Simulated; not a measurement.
# VO2Li, r2SCAN0: a self-consistent calculation at fixed positions

Program: an electronic-structure code (development build), plane waves with its own PAW datasets. The cell is strained, with displaced atoms. It was generated, and needn't be a real material.

## Input

Lengths are in Å, energies in eV and positions fractional. Keys for the starting density, mixing and convergence are left out.

```yaml
crystal:
  lattice:
    - [2.88322, -0.015722, -0.038069]
    - [-1.455226, 2.542691, 0.027485]
    - [-1.512221, 0.869741, 4.96472]
  atoms:
    - { symbol: V, position: [0.445396, 0.498253, 0.49211], spin: 2.0 }
    - { symbol: O, position: [0.297079, 0.767878, 0.734377] }
    - { symbol: O, position: [0.711541, 0.223172, 0.249385] }
    - { symbol: Li, position: [0.981644, 0.970897, 0.002595] }
kpoints:
  mp_grid: { grid: [7, 7, 4], shift: [0, 0, 0] }
magnetization:
  spin_polarized: true
scf:
  occupations: { method: fermi_dirac }
hamiltonian:
  pseudopotentials: { kind: paw }
  xc: r2scan0
basis:
  ecutwfc: 500
```

## Result

- Free energy: -4261.9143 eV per cell, -1065.4786 eV per atom (its zero depends on the PAW datasets)
- Energy extrapolated to zero smearing: -4261.9143 eV per cell
- Valence electrons: 28
- k-points at the start of the run: 99
- Spin: collinear
- Total spin moment of the cell: about 2.0 μB

Electrons near each atom are the smooth valence density's integral over a sphere (radii in Å: V 1.40, O 0.95, Li 1.40). The spheres may overlap, only waves up to 11 Å⁻¹ are summed, and the values aren't ionic charges. The spin moments are the program's own, from other spheres that don't overlap.

| Atom | Electrons | Spin moment, μB |
|---|---|---|
| V 1 | 12.70 | 1.50 |
| O 2 | 5.80 | 0.04 |
| O 3 | 5.80 | 0.03 |
| Li 4 | 3.50 | 0.00 |

Long-wave Fourier components of the smooth valence density, as its integral over the cell times exp(-iG·r), in electrons:

| h k l | d, Å | Re | Im |
|---|---|---|---|
| 0 0 1 | 4.941 | -8.72 | -0.59 |
| 0 1 0 | 2.496 | -4.31 | 0.26 |
| 1 -1 -1 | 2.493 | -3.74 | -2.22 |
| 0 0 2 | 2.471 | 1.06 | -0.14 |
| 1 0 0 | 2.452 | -6.96 | -2.09 |
| 0 1 1 | 2.403 | 0.96 | 0.09 |
| 1 0 -1 | 2.378 | 1.02 | 2.77 |
| 1 -1 0 | 2.365 | 0.66 | 2.54 |
| 1 -1 -2 | 2.108 | 13.8 | 0.34 |
| 0 1 -1 | 2.086 | 13.8 | -0.07 |
| 1 0 1 | 2.051 | 13.1 | 2.54 |
| 0 1 2 | 1.933 | -4.32 | -0.42 |
| 1 0 -2 | 1.927 | -1.84 | -1.40 |
| 1 -1 1 | 1.894 | -4.04 | -2.18 |

This state isn't known to be the ground state. A hybrid can settle in a wrong state on a partly filled d or f shell, so these values are doubtful.
